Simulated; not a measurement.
# Fe2Br6Cs2, PBE +U: a self-consistent calculation at fixed positions

Program: an electronic-structure code (development build), plane waves with its own PAW datasets. The cell is a known structure type with other elements put in, at an estimated volume. It was generated, and needn't be a real material.

## Input

Lengths are in Å, energies in eV and positions fractional. Keys for the starting density, mixing and convergence are left out.

```yaml
crystal:
  lattice:
    - [5.3614153, 0.0, 0.0]
    - [0.0, 5.3614153, 0.0]
    - [0.0, 0.0, 10.72283061]
  atoms:
    - { symbol: Fe, position: [0.0, 0.0, 0.0], spin: 4.0 }
    - { symbol: Fe, position: [0.0, 0.0, 0.5], spin: 4.0 }
    - { symbol: Br, position: [0.5, 0.0, 0.0] }
    - { symbol: Br, position: [0.5, 0.0, 0.5] }
    - { symbol: Br, position: [0.0, 0.5, 0.0] }
    - { symbol: Br, position: [0.0, 0.5, 0.5] }
    - { symbol: Br, position: [0.0, 0.0, 0.25] }
    - { symbol: Br, position: [0.0, 0.0, 0.75] }
    - { symbol: Cs, position: [0.5, 0.5, 0.25] }
    - { symbol: Cs, position: [0.5, 0.5, 0.75] }
kpoints:
  mp_grid: { grid: [4, 4, 2], shift: [0.0, 0.0, 0.5] }
magnetization:
  spin_polarized: true
scf:
  occupations: { method: fermi_dirac, width: 0.0102 }
  lower_state_search: full
hamiltonian:
  pseudopotentials: { kind: paw }
  xc: pbe
  hubbard:
    projectors: all-electron-ortho-atomic
    sites: [{ species: Fe, l: d, u_eff: 3.22 }]
basis:
  ecutwfc: 420
```

## Result

- Free energy: -37009.7043 eV per cell, -3700.9704 eV per atom (its zero depends on the PAW datasets)
- Energy extrapolated to zero smearing: -37009.7043 eV per cell
- Valence electrons: 92
- k-points at the start of the run: 16 (the crystal's symmetry wasn't imposed)
- Spin: collinear
- Total spin moment of the cell: about 0.0 μB

Electrons near each atom are the smooth valence density's integral over a sphere (radii in Å: Fe 1.40, Br 1.40, Cs 1.40). The spheres may overlap, only waves up to 11 Å⁻¹ are summed, and the values aren't ionic charges. The spin moments are the program's own, from other spheres that don't overlap.

| Atom | Electrons | Spin moment, μB |
|---|---|---|
| Fe 1 | 14.84 | -3.62 |
| Fe 2 | 14.84 | 3.62 |
| Br 3 | 6.12 | -0.03 |
| Br 4 | 6.12 | 0.04 |
| Br 5 | 6.12 | -0.04 |
| Br 6 | 6.12 | 0.03 |
| Br 7 | 6.11 | 0.00 |
| Br 8 | 6.11 | 0.00 |
| Cs 9 | 6.69 | 0.00 |
| Cs 10 | 6.69 | 0.00 |

Long-wave Fourier components of the smooth valence density, as the integral over the cell of the density times exp(-iG·r), in electrons:

| h k l | d, Å | Re | Im |
|---|---|---|---|
| 0 0 2 | 5.361 | 26.4 | 0.00 |
| 0 1 0 | 5.361 | 26.3 | 0.00 |
| 1 0 0 | 5.361 | 26.3 | 0.00 |
| 0 1 1 | 4.795 | 0.05 | 0.00 |
| 1 0 1 | 4.795 | -0.05 | 0.00 |
| 0 1 2 | 3.791 | 25.6 | 0.00 |
| 0 1 -2 | 3.791 | 25.5 | 0.00 |
| 1 0 2 | 3.791 | 25.6 | 0.00 |
| 1 0 -2 | 3.791 | 25.5 | 0.00 |
| 1 1 0 | 3.791 | 25.5 | 0.00 |
| 1 -1 0 | 3.791 | 25.5 | 0.00 |
| 1 -1 1 | 3.574 | -0.03 | 0.00 |
| 1 -1 -1 | 3.574 | 0.03 | 0.00 |
| 1 1 2 | 3.095 | -1.67 | 0.00 |

This state isn't known to be the ground state.
